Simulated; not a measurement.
# Al2Ag2Te4, PBE: a self-consistent calculation at fixed positions

Program: an electronic-structure code (development build), plane waves with its own PAW datasets. The cell matches entry 1509169 of the Crystallography Open Database, at 0.978 times its volume per atom.

## Input

Lengths are in Å, energies in eV and positions fractional. Keys for the starting density, mixing and convergence are left out.

```yaml
crystal:
  lattice:
    - [0.0, 6.248476, 0.0]
    - [6.248476, 0.0, 0.0]
    - [3.124238, 3.124238, -5.870352]
  atoms:
    - { symbol: Al, position: [0.5, 0.5, 0.0] }
    - { symbol: Al, position: [0.25, 0.75, 0.5] }
    - { symbol: Ag, position: [0.0, 0.0, 0.0] }
    - { symbol: Ag, position: [0.75, 0.25, 0.5] }
    - { symbol: Te, position: [0.375, 0.385, 0.75] }
    - { symbol: Te, position: [0.615, 0.125, 0.25] }
    - { symbol: Te, position: [0.875, 0.865, 0.75] }
    - { symbol: Te, position: [0.135, 0.625, 0.25] }
kpoints:
  mp_grid: { grid: [3, 3, 3], shift: [0.0, 0.0, 0.0] }
magnetization:
  spin_polarized: false
scf:
  occupations: { method: methfessel_paxton, width: 0.2997 }
  lower_state_search: "off"
hamiltonian:
  pseudopotentials: { kind: paw }
  xc: pbe
basis:
  ecutwfc: 420
```

## Result

- Free energy: -44178.4288 eV per cell, -5522.3036 eV per atom (its zero depends on the PAW datasets)
- Energy extrapolated to zero smearing: -44178.4289 eV per cell
- Valence electrons: 108
- k-points at the start of the run: 6
- Spin: not polarised

Electrons near each atom are the smooth valence density's integral over a sphere (radii in Å: Al 1.40, Ag 1.40, Te 1.40). The spheres may overlap, only waves up to 11 Å⁻¹ are summed, and the values aren't ionic charges.

| Atom | Electrons |
|---|---|
| Al 1 | 2.11 |
| Al 2 | 2.11 |
| Ag 3 | 18.18 |
| Ag 4 | 18.18 |
| Te 5 | 14.26 |
| Te 6 | 14.26 |
| Te 7 | 14.26 |
| Te 8 | 14.26 |

Long-wave Fourier components of the smooth valence density, as its integral over the cell times exp(-iG·r), in electrons:

| h k l | d, Å | Re | Im |
|---|---|---|---|
| 0 1 0 | 5.516 | 13.7 | -13.7 |
| 0 1 1 | 5.516 | 13.7 | 13.7 |
| 1 0 0 | 5.516 | 13.7 | 13.7 |
| 1 0 1 | 5.516 | 13.7 | -13.7 |
| 1 1 0 | 3.530 | 29.7 | 42.7 |
| 1 1 2 | 3.530 | 29.7 | -42.7 |
| 1 -1 1 | 3.530 | 29.7 | 42.7 |
| 1 -1 -1 | 3.530 | 29.7 | -42.7 |
| 0 1 2 | 3.317 | 13.8 | -13.8 |
| 0 1 -1 | 3.317 | 13.8 | 13.8 |
| 1 0 2 | 3.317 | 13.8 | 13.8 |
| 1 0 -1 | 3.317 | 13.8 | -13.8 |
| 0 2 1 | 3.124 | -11.7 | 0.00 |
| 2 0 1 | 3.124 | -11.7 | 0.00 |

This state isn't known to be the ground state.
